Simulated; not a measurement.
# YbCu4Ga8, PBE: a self-consistent calculation at fixed positions

Program: an electronic-structure code (development build), plane waves with its own PAW datasets. The cell is strained, with displaced atoms. It was generated, and needn't be a real material.

## Input

Lengths are in Å, energies in eV and positions fractional. Keys for the starting density, mixing and convergence are left out.

```yaml
crystal:
  lattice:
    - [-0.010627, -0.033995, 5.113147]
    - [4.338549, -4.220417, 2.576188]
    - [4.417428, 4.288669, -2.594028]
  atoms:
    - { symbol: Yb, position: [0.030293, 0.017068, 0.97459] }
    - { symbol: Cu, position: [0.430407, 0.058879, 0.43357] }
    - { symbol: Cu, position: [0.563924, 0.502279, 0.988261] }
    - { symbol: Cu, position: [0.990063, 0.99921, 0.478782] }
    - { symbol: Cu, position: [0.011735, 0.529802, 0.022955] }
    - { symbol: Ga, position: [0.076315, 0.386641, 0.34338] }
    - { symbol: Ga, position: [0.283014, 0.689372, 0.3287] }
    - { symbol: Ga, position: [0.941552, 0.642123, 0.594727] }
    - { symbol: Ga, position: [0.589232, 0.360101, 0.61378] }
    - { symbol: Ga, position: [0.421812, 0.777689, 0.762] }
    - { symbol: Ga, position: [0.232588, 0.192164, 0.690658] }
    - { symbol: Ga, position: [0.47919, 0.197094, 0.210651] }
    - { symbol: Ga, position: [0.727078, 0.744124, 0.224921] }
kpoints:
  mp_grid: { grid: [4, 3, 3], shift: [0.5, 0.0, 0.0] }
magnetization:
  spin_polarized: false
scf:
  occupations: { method: fermi_dirac }
  lower_state_search: "off"
hamiltonian:
  pseudopotentials: { kind: paw }
  xc: pbe
basis:
  ecutwfc: 420
```

## Result

- Free energy: -70555.4762 eV per cell, -5427.3443 eV per atom (its zero depends on the PAW datasets)
- Energy extrapolated to zero smearing: -70555.3918 eV per cell
- Valence electrons: 204
- k-points at the start of the run: 18
- Spin: not polarised

Electrons near each atom are the smooth valence density's integral over a sphere (radii in Å: Yb 1.40, Cu 1.40, Ga 1.40). The spheres may overlap, only waves up to 11 Å⁻¹ are summed, and the values aren't ionic charges.

| Atom | Electrons |
|---|---|
| Yb 1 | 22.15 |
| Cu 2 | 19.55 |
| Cu 3 | 18.92 |
| Cu 4 | 19.16 |
| Cu 5 | 18.93 |
| Ga 6 | 12.95 |
| Ga 7 | 12.40 |
| Ga 8 | 12.28 |
| Ga 9 | 12.31 |
| Ga 10 | 12.44 |
| Ga 11 | 12.56 |
| Ga 12 | 12.75 |
| Ga 13 | 12.68 |

Long-wave Fourier components of the smooth valence density, as its integral over the cell times exp(-iG·r), in electrons:

| h k l | d, Å | Re | Im |
|---|---|---|---|
| 0 0 1 | 6.138 | -6.55 | -13.5 |
| 0 1 0 | 6.041 | 2.02 | -0.55 |
| 1 0 -1 | 4.423 | 5.79 | 11.4 |
| 1 1 0 | 4.407 | -2.59 | -7.53 |
| 1 1 -1 | 4.404 | -0.02 | -33.1 |
| 0 1 1 | 4.378 | -25.8 | 8.92 |
| 1 0 0 | 4.352 | 9.85 | -16.9 |
| 0 1 -1 | 4.237 | -28.8 | 8.55 |
| 1 0 -2 | 3.123 | 17.8 | 8.86 |
| 1 1 1 | 3.094 | 31.1 | 8.46 |
| 1 1 -2 | 3.090 | 17.7 | -11.4 |
| 1 2 0 | 3.087 | 25.2 | 1.35 |
| 1 -1 -1 | 3.079 | 8.60 | -5.46 |
| 0 0 2 | 3.069 | 31.9 | 4.42 |

This state isn't known to be the ground state.
